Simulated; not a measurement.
# B8Na8, a composed functional: a self-consistent calculation at fixed positions

Program: an electronic-structure code (development build), plane waves with its own PAW datasets. The cell is a known structure type with other elements put in, at an estimated volume. It was generated, and needn't be a real material.

## Input

Lengths are in Å, energies in eV and positions fractional. Keys for the starting density, mixing and convergence are left out.

```yaml
crystal:
  lattice:
    - [0.0, 5.946995, 0.0]
    - [5.521404, -2.973497, 0.0]
    - [-0.633079, 2.973497, -8.85519]
  atoms:
    - { symbol: B, position: [0.35321, 0.93379, 0.81219] }
    - { symbol: B, position: [0.23161, 0.56621, 0.68781] }
    - { symbol: B, position: [0.64679, 0.06621, 0.18781] }
    - { symbol: B, position: [0.76839, 0.43379, 0.31219] }
    - { symbol: B, position: [0.13678, 0.83853, 0.64345] }
    - { symbol: B, position: [0.9417, 0.66147, 0.85655] }
    - { symbol: B, position: [0.86322, 0.16147, 0.35655] }
    - { symbol: B, position: [0.0583, 0.33853, 0.14345] }
    - { symbol: Na, position: [0.68847, 0.34197, 0.64117] }
    - { symbol: Na, position: [0.98767, 0.15803, 0.85883] }
    - { symbol: Na, position: [0.31153, 0.65803, 0.35883] }
    - { symbol: Na, position: [0.01233, 0.84197, 0.14117] }
    - { symbol: Na, position: [0.46282, 0.69074, 0.95332] }
    - { symbol: Na, position: [0.7254, 0.80926, 0.54668] }
    - { symbol: Na, position: [0.53718, 0.30926, 0.04668] }
    - { symbol: Na, position: [0.2746, 0.19074, 0.45332] }
kpoints:
  mp_grid: { grid: [4, 3, 2], shift: [0.0, 0.0, 0.0] }
magnetization:
  spin_polarized: false
scf:
  occupations: { method: fermi_dirac }
  lower_state_search: "off"
hamiltonian:
  pseudopotentials: { kind: paw }
  xc: { exchange: r2scan, correlation: pbe }
basis:
  ecutwfc: 500
```

## Result

- Free energy: -13145.0077 eV per cell, -821.5630 eV per atom (its zero depends on the PAW datasets)
- Energy extrapolated to zero smearing: -13144.8197 eV per cell
- Valence electrons: 96
- k-points at the start of the run: 14
- Spin: not polarised

Electrons near each atom are the smooth valence density's integral over a sphere (radii in Å: B 1.15, Na 1.40). The spheres may overlap, only waves up to 11 Å⁻¹ are summed, and the values aren't ionic charges.

| Atom | Electrons |
|---|---|
| B 1 | 2.29 |
| B 2 | 2.29 |
| B 3 | 2.29 |
| B 4 | 2.29 |
| B 5 | 2.31 |
| B 6 | 2.31 |
| B 7 | 2.31 |
| B 8 | 2.31 |
| Na 9 | 8.26 |
| Na 10 | 8.27 |
| Na 11 | 8.26 |
| Na 12 | 8.27 |
| Na 13 | 8.32 |
| Na 14 | 8.32 |
| Na 15 | 8.32 |
| Na 16 | 8.32 |

Long-wave Fourier components of the smooth valence density, as its integral over the cell times exp(-iG·r), in electrons:

| h k l | d, Å | Re | Im |
|---|---|---|---|
| 1 0 0 | 5.065 | -2.98 | 0.00 |
| 1 -1 1 | 5.065 | -2.99 | 0.00 |
| 1 0 1 | 4.973 | -5.93 | 0.00 |
| 1 -1 0 | 4.973 | 5.93 | 0.00 |
| 0 1 -1 | 4.834 | -2.69 | 0.00 |
| 0 1 1 | 4.534 | 2.94 | 0.00 |
| 0 0 2 | 4.428 | 11.7 | 0.00 |
| 1 0 -1 | 3.983 | 7.88 | 0.00 |
| 1 -1 2 | 3.983 | -7.91 | 0.00 |
| 1 0 2 | 3.852 | 1.78 | 0.00 |
| 1 -1 -1 | 3.852 | 1.79 | 0.00 |
| 1 1 0 | 3.109 | 16.4 | 0.00 |
| 1 -2 1 | 3.109 | -16.4 | 0.00 |
| 1 1 1 | 3.045 | 23.9 | 0.00 |

This state isn't known to be the ground state.
